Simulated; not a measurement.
# H4PtNa2, PBE: a self-consistent calculation at fixed positions

Program: an electronic-structure code (development build), plane waves with its own PAW datasets. The cell is strained, with displaced atoms. It was generated, and needn't be a real material.

## Input

Lengths are in Å, energies in eV and positions fractional. Keys for the starting density, mixing and convergence are left out.

```yaml
crystal:
  lattice:
    - [-2.529225, 2.476487, 3.194975]
    - [2.508451, -2.722176, 3.369284]
    - [2.534493, 2.727443, -3.385384]
  atoms:
    - { symbol: H, position: [0.215421, 0.200307, 0.41503] }
    - { symbol: H, position: [0.228293, 0.802384, 0.017169] }
    - { symbol: H, position: [0.79001, 0.740546, 0.561718] }
    - { symbol: H, position: [0.788284, 0.228645, 0.037255] }
    - { symbol: Pt, position: [0.015294, 0.992095, 0.989927] }
    - { symbol: Na, position: [0.773948, 0.259933, 0.524294] }
    - { symbol: Na, position: [0.244836, 0.750877, 0.504467] }
kpoints:
  mp_grid: { grid: [5, 5, 5], shift: [0.5, 0.5, 0.5] }
magnetization:
  spin_polarized: false
scf:
  occupations: { method: methfessel_paxton, width: 0.0224 }
  lower_state_search: "off"
hamiltonian:
  pseudopotentials: { kind: paw }
  xc: pbe
basis:
  ecutwfc: 420
```

## Result

- Free energy: -15561.2282 eV per cell, -2223.0326 eV per atom (its zero depends on the PAW datasets)
- Energy extrapolated to zero smearing: -15561.2282 eV per cell
- Valence electrons: 40
- k-points at the start of the run: 63
- Spin: not polarised

Electrons near each atom are the smooth valence density's integral over a sphere (radii in Å: H 0.66, Pt 1.40, Na 1.40). The spheres may overlap, only waves up to 11 Å⁻¹ are summed, and the values aren't ionic charges.

| Atom | Electrons |
|---|---|
| H 1 | 0.78 |
| H 2 | 0.85 |
| H 3 | 0.78 |
| H 4 | 0.70 |
| Pt 5 | 17.70 |
| Na 6 | 8.32 |
| Na 7 | 8.33 |

Long-wave Fourier components of the smooth valence density, as its integral over the cell times exp(-iG·r), in electrons:

| h k l | d, Å | Re | Im |
|---|---|---|---|
| 0 1 -1 | 4.224 | 14.4 | -0.15 |
| 1 0 -1 | 4.008 | 13.4 | -2.16 |
| 0 1 0 | 3.984 | 13.6 | 0.69 |
| 1 0 0 | 3.931 | 15.3 | -1.35 |
| 0 0 1 | 3.621 | -1.47 | 1.74 |
| 1 -1 0 | 3.615 | -1.69 | -1.90 |
| 1 1 -1 | 3.275 | 0.90 | -1.10 |
| 1 -1 1 | 2.597 | 19.4 | -1.98 |
| 1 -1 -1 | 2.521 | 18.8 | -1.00 |
| 1 1 -2 | 2.500 | 21.0 | -0.25 |
| 0 2 -1 | 2.486 | 21.1 | 0.98 |
| 2 0 -1 | 2.372 | 19.8 | -2.62 |
| 1 1 0 | 2.364 | 20.0 | -1.79 |
| 0 1 -2 | 2.227 | 8.16 | -0.34 |

This state isn't known to be the ground state.
